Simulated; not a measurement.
# Zn6P4, r2SCAN: a self-consistent calculation at fixed positions

Program: an electronic-structure code (development build), plane waves with its own PAW datasets. The cell is a slab in vacuum. It was generated, and needn't be a real material.

## Input

Lengths are in Å, energies in eV and positions fractional. Keys for the starting density, mixing and convergence are left out.

```yaml
crystal:
  lattice:
    - [5.593143, 0.0, 0.0]
    - [0.148359, -5.715936, 0.0]
    - [0.0, 0.0, 21.26236447]
  atoms:
    - { symbol: Zn, position: [0.50097, 0.970759, 0.53672794] }
    - { symbol: Zn, position: [0.489728, 0.008207, 0.40718561] }
    - { symbol: Zn, position: [0.987592, 0.480802, 0.53409026] }
    - { symbol: Zn, position: [0.991391, 0.990088, 0.54012216] }
    - { symbol: Zn, position: [0.988504, 0.492141, 0.39976739] }
    - { symbol: Zn, position: [0.506849, 0.505391, 0.40219242] }
    - { symbol: P, position: [0.23773, 0.249348, 0.47096263] }
    - { symbol: P, position: [0.752932, 0.247357, 0.59882912] }
    - { symbol: P, position: [0.753168, 0.732128, 0.46499698] }
    - { symbol: P, position: [0.216683, 0.747272, 0.60023261] }
kpoints:
  mp_grid: { grid: [3, 3, 1], shift: [0.5, 0.0, 0.0] }
magnetization:
  spin_polarized: false
scf:
  occupations: { method: fermi_dirac, width: 0.0311 }
  lower_state_search: "off"
hamiltonian:
  pseudopotentials: { kind: paw }
  xc: r2scan
efield:
  axis: 3
  dipole_correction: true
basis:
  ecutwfc: 500
```

## Result

- Free energy: -22985.8752 eV per cell, -2298.5875 eV per atom (its zero depends on the PAW datasets)
- Energy extrapolated to zero smearing: -22985.8706 eV per cell
- Valence electrons: 92
- k-points at the start of the run: 5
- Spin: not polarised

Electrons near each atom are the smooth valence density's integral over a sphere (radii in Å: Zn 1.40, P 1.39). The spheres may overlap, only waves up to 11 Å⁻¹ are summed, and the values aren't ionic charges.

| Atom | Electrons |
|---|---|
| Zn 1 | 11.28 |
| Zn 2 | 11.09 |
| Zn 3 | 11.49 |
| Zn 4 | 11.52 |
| Zn 5 | 11.14 |
| Zn 6 | 11.13 |
| P 7 | 4.60 |
| P 8 | 4.25 |
| P 9 | 4.67 |
| P 10 | 4.28 |

Long-wave Fourier components of the smooth valence density, as its integral over the cell times exp(-iG·r), in electrons:

| h k l | d, Å | Re | Im |
|---|---|---|---|
| 0 0 1 | 21.262 | -81.5 | -8.34 |
| 0 0 2 | 10.631 | 54.3 | 11.8 |
| 0 0 3 | 7.088 | -21.4 | -7.59 |
| 0 1 0 | 5.716 | -0.53 | 0.57 |
| 1 0 0 | 5.591 | 1.19 | 2.10 |
| 0 1 1 | 5.520 | -1.96 | 8.72 |
| 0 1 -1 | 5.520 | -0.68 | -9.93 |
| 1 0 1 | 5.407 | -2.20 | 6.57 |
| 1 0 -1 | 5.407 | -2.48 | -10.4 |
| 0 0 4 | 5.316 | -5.82 | -3.84 |
| 0 1 2 | 5.034 | 6.92 | -14.7 |
| 0 1 -2 | 5.034 | 4.76 | 16.1 |
| 1 0 2 | 4.949 | 5.20 | -13.2 |
| 1 0 -2 | 4.949 | 5.39 | 15.9 |

This state isn't known to be the ground state.
